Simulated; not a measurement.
# Cs2Ti4O8, PBE: a self-consistent calculation at fixed positions

Program: an electronic-structure code (development build), plane waves with its own PAW datasets. The cell is disordered. It was generated, and needn't be a real material.

## Input

Lengths are in Å, energies in eV and positions fractional. Keys for the starting density, mixing and convergence are left out.

```yaml
crystal:
  lattice:
    - [7.96218, 0.633408, -0.460702]
    - [0.790688, 5.597228, 1.013194]
    - [0.503214, -0.19761, 5.491321]
  atoms:
    - { symbol: Cs, position: [0.042885, 0.858546, 0.373006] }
    - { symbol: Cs, position: [0.519256, 0.572784, 0.983815] }
    - { symbol: Ti, position: [0.867644, 0.380687, 0.59751] }
    - { symbol: Ti, position: [0.218619, 0.345378, 0.736557] }
    - { symbol: Ti, position: [0.940764, 0.429264, 0.085098] }
    - { symbol: Ti, position: [0.753978, 0.001647, 0.915559] }
    - { symbol: O, position: [0.695724, 0.014266, 0.512114] }
    - { symbol: O, position: [0.498474, 0.95077, 0.589367] }
    - { symbol: O, position: [0.607752, 0.339437, 0.464141] }
    - { symbol: O, position: [0.095979, 0.015352, 0.817116] }
    - { symbol: O, position: [0.739544, 0.192095, 0.253099] }
    - { symbol: O, position: [0.210401, 0.465517, 0.151823] }
    - { symbol: O, position: [0.293037, 0.918438, 0.681601] }
    - { symbol: O, position: [0.40703, 0.129198, 0.036219] }
kpoints:
  mp_grid: { grid: [3, 3, 4], shift: [0.5, 0.5, 0.0] }
magnetization:
  spin_polarized: false
scf:
  occupations: { method: fermi_dirac }
  lower_state_search: "off"
hamiltonian:
  pseudopotentials: { kind: paw }
  xc: pbe
basis:
  ecutwfc: 420
```

## Result

- Free energy: -25857.7711 eV per cell, -1846.9837 eV per atom (its zero depends on the PAW datasets)
- Energy extrapolated to zero smearing: -25857.5138 eV per cell
- Valence electrons: 114
- k-points at the start of the run: 19
- Spin: not polarised

Electrons near each atom are the smooth valence density's integral over a sphere (radii in Å: Cs 1.40, Ti 1.40, O 0.95). The spheres may overlap, only waves up to 11 Å⁻¹ are summed, and the values aren't ionic charges.

| Atom | Electrons |
|---|---|
| Cs 1 | 6.76 |
| Cs 2 | 6.76 |
| Ti 3 | 10.67 |
| Ti 4 | 10.43 |
| Ti 5 | 10.66 |
| Ti 6 | 10.48 |
| O 7 | 5.43 |
| O 8 | 5.35 |
| O 9 | 5.41 |
| O 10 | 5.41 |
| O 11 | 5.52 |
| O 12 | 5.42 |
| O 13 | 5.41 |
| O 14 | 5.34 |

Long-wave Fourier components of the smooth valence density, as its integral over the cell times exp(-iG·r), in electrons:

| h k l | d, Å | Re | Im |
|---|---|---|---|
| 1 0 0 | 7.832 | 6.86 | 8.13 |
| 0 1 0 | 5.558 | 4.72 | -23.5 |
| 0 0 1 | 5.453 | 3.33 | 12.5 |
| 1 1 0 | 5.038 | -4.26 | 1.51 |
| 1 0 -1 | 4.476 | -6.26 | -3.61 |
| 1 0 1 | 4.474 | 11.3 | -7.46 |
| 0 1 1 | 4.222 | -4.67 | 10.5 |
| 1 -1 0 | 4.154 | -17.6 | 8.48 |
| 1 1 1 | 3.979 | 3.14 | -3.74 |
| 2 0 0 | 3.916 | -9.83 | -0.11 |
| 0 1 -1 | 3.629 | -5.86 | -11.2 |
| 2 1 0 | 3.557 | -4.27 | 4.67 |
| 1 -1 -1 | 3.500 | 14.9 | 1.64 |
| 1 1 -1 | 3.473 | -17.1 | 10.8 |

This state isn't known to be the ground state.
